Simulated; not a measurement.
# Cd2H4O4, r2SCAN: a self-consistent calculation at fixed positions

Program: an electronic-structure code (development build), plane waves with its own PAW datasets. The cell is a crystal's, with a point defect. It was generated, and needn't be a real material.

## Input

Lengths are in Å, energies in eV and positions fractional. Keys for the starting density, mixing and convergence are left out.

```yaml
crystal:
  lattice:
    - [-0.092093, -6.6e-05, 3.468252]
    - [5.772737, 1.3e-05, -9.9e-05]
    - [2.840334, 5.210386, 1.733978]
  atoms:
    - { symbol: Cd, position: [0.84352, 0.840661, 0.310527] }
    - { symbol: Cd, position: [0.154734, 0.151724, 0.691816] }
    - { symbol: H, position: [0.165919, 0.679235, 0.668013] }
    - { symbol: O, position: [0.841228, 0.349058, 0.327134] }
    - { symbol: H, position: [0.825856, 0.499962, 0.005754] }
    - { symbol: H, position: [0.477215, 0.108677, 0.009779] }
    - { symbol: O, position: [0.208967, 0.599049, 0.554228] }
    - { symbol: O, position: [0.770009, 0.154942, 0.43944] }
    - { symbol: H, position: [0.249169, 0.667364, 0.996252] }
    - { symbol: O, position: [0.940243, 0.685249, 0.006031] }
kpoints:
  mp_grid: { grid: [6, 4, 4], shift: [0.5, 0.5, 0.5] }
magnetization:
  spin_polarized: false
scf:
  occupations: { method: fermi_dirac }
  lower_state_search: "off"
hamiltonian:
  pseudopotentials: { kind: paw }
  xc: r2scan
basis:
  ecutwfc: 500
```

## Result

- Free energy: -18859.9848 eV per cell, -1885.9985 eV per atom (its zero depends on the PAW datasets)
- Energy extrapolated to zero smearing: -18859.9451 eV per cell
- Valence electrons: 68
- k-points at the start of the run: 48
- Spin: not polarised

Electrons near each atom are the smooth valence density's integral over a sphere (radii in Å: Cd 1.40, H 0.66, O 0.95). The spheres may overlap, only waves up to 11 Å⁻¹ are summed, and the values aren't ionic charges.

| Atom | Electrons |
|---|---|
| Cd 1 | 18.69 |
| Cd 2 | 18.67 |
| H 3 | 1.01 |
| O 4 | 7.12 |
| H 5 | 0.72 |
| H 6 | 0.56 |
| O 7 | 5.83 |
| O 8 | 7.08 |
| H 9 | 0.83 |
| O 10 | 5.84 |

Long-wave Fourier components of the smooth valence density, as its integral over the cell times exp(-iG·r), in electrons:

| h k l | d, Å | Re | Im |
|---|---|---|---|
| 0 0 1 | 5.210 | -17.7 | -4.41 |
| 0 1 1 | 5.048 | 12.9 | 7.99 |
| 0 1 0 | 5.048 | 11.6 | 0.69 |
| 1 0 0 | 3.291 | 24.4 | 4.94 |
| 1 0 1 | 3.291 | 24.3 | -1.81 |
| 1 -1 0 | 3.008 | 14.0 | -0.30 |
| 0 1 2 | 2.976 | -19.9 | 7.20 |
| 0 1 -1 | 2.976 | -20.1 | 5.25 |
| 1 1 1 | 2.938 | 12.6 | -1.93 |
| 0 2 1 | 2.885 | 28.0 | 4.67 |
| 0 0 2 | 2.605 | -8.95 | 2.81 |
| 1 -1 -1 | 2.605 | -2.04 | -12.5 |
| 1 -1 1 | 2.605 | -2.49 | -6.01 |
| 1 1 0 | 2.559 | -5.75 | 5.03 |

This state isn't known to be the ground state.
